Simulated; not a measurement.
# F6Rb2Co2, r2SCAN +U: a self-consistent calculation at fixed positions

Program: an electronic-structure code (development build), plane waves with its own PAW datasets. The cell is a known structure type with other elements put in, at an estimated volume. It was generated, and needn't be a real material.

## Input

Lengths are in Å, energies in eV and positions fractional. Keys for the starting density, mixing and convergence are left out.

```yaml
crystal:
  lattice:
    - [4.29156462, 4.29156462, 0.0]
    - [0.0, 4.29156462, 4.29156462]
    - [4.29156462, 0.0, 4.29156462]
  atoms:
    - { symbol: F, position: [0.25, 0.75, 0.25] }
    - { symbol: F, position: [0.75, 0.25, 0.75] }
    - { symbol: F, position: [0.25, 0.25, 0.75] }
    - { symbol: F, position: [0.75, 0.75, 0.25] }
    - { symbol: F, position: [0.25, 0.75, 0.75] }
    - { symbol: F, position: [0.75, 0.25, 0.25] }
    - { symbol: Rb, position: [0.25, 0.25, 0.25] }
    - { symbol: Rb, position: [0.75, 0.75, 0.75] }
    - { symbol: Co, position: [0.0, 0.0, 0.0], spin: 3.0 }
    - { symbol: Co, position: [0.5, 0.5, 0.5], spin: -3.0 }
kpoints:
  mp_grid: { grid: [4, 4, 4], shift: [0.0, 0.0, 0.0] }
magnetization:
  spin_polarized: true
scf:
  occupations: { method: fermi_dirac }
hamiltonian:
  pseudopotentials: { kind: paw }
  xc: r2scan
  hubbard:
    projectors: all-electron-ortho-atomic
    sites: [{ species: Co, l: d, u: 7.43, j: 0.43 }]
basis:
  ecutwfc: 500
```

## Result

- Free energy: -21685.0136 eV per cell, -2168.5014 eV per atom (its zero depends on the PAW datasets)
- Energy extrapolated to zero smearing: -21685.0136 eV per cell
- Valence electrons: 94
- k-points at the start of the run: 36 (the crystal's symmetry wasn't imposed)
- Spin: collinear
- Total spin moment of the cell: about 0.0 μB

Electrons near each atom are the smooth valence density's integral over a sphere (radii in Å: F 0.96, Rb 1.40, Co 1.39). The spheres may overlap, only waves up to 11 Å⁻¹ are summed, and the values aren't ionic charges. The spin moments are the program's own, from other spheres that don't overlap.

| Atom | Electrons | Spin moment, μB |
|---|---|---|
| F 1 | 6.73 | 0.00 |
| F 2 | 6.73 | 0.00 |
| F 3 | 6.73 | 0.00 |
| F 4 | 6.73 | 0.00 |
| F 5 | 6.73 | 0.00 |
| F 6 | 6.73 | 0.00 |
| Rb 7 | 7.53 | 0.00 |
| Rb 8 | 7.53 | 0.00 |
| Co 9 | 15.88 | 2.74 |
| Co 10 | 15.88 | -2.74 |

Long-wave Fourier components of the smooth valence density, as its integral over the cell times exp(-iG·r), in electrons:

| h k l | d, Å | Re | Im |
|---|---|---|---|
| 0 1 1 | 4.292 | 29.0 | 0.00 |
| 1 0 1 | 4.292 | 29.0 | 0.00 |
| 1 1 0 | 4.292 | 29.0 | 0.00 |
| 0 1 -1 | 3.035 | 22.1 | 0.00 |
| 1 0 -1 | 3.035 | 22.1 | 0.00 |
| 1 1 2 | 3.035 | 22.1 | 0.00 |
| 1 2 1 | 3.035 | 22.1 | 0.00 |
| 1 -1 0 | 3.035 | 22.1 | 0.00 |
| 2 1 1 | 3.035 | 22.1 | 0.00 |
| 0 1 2 | 2.588 | -0.04 | 0.00 |
| 0 2 1 | 2.588 | 0.04 | 0.00 |
| 2 0 1 | 2.588 | 0.03 | 0.00 |
| 2 1 0 | 2.588 | -0.03 | 0.00 |
| 2 1 2 | 2.588 | -0.03 | 0.00 |

This state isn't known to be the ground state.
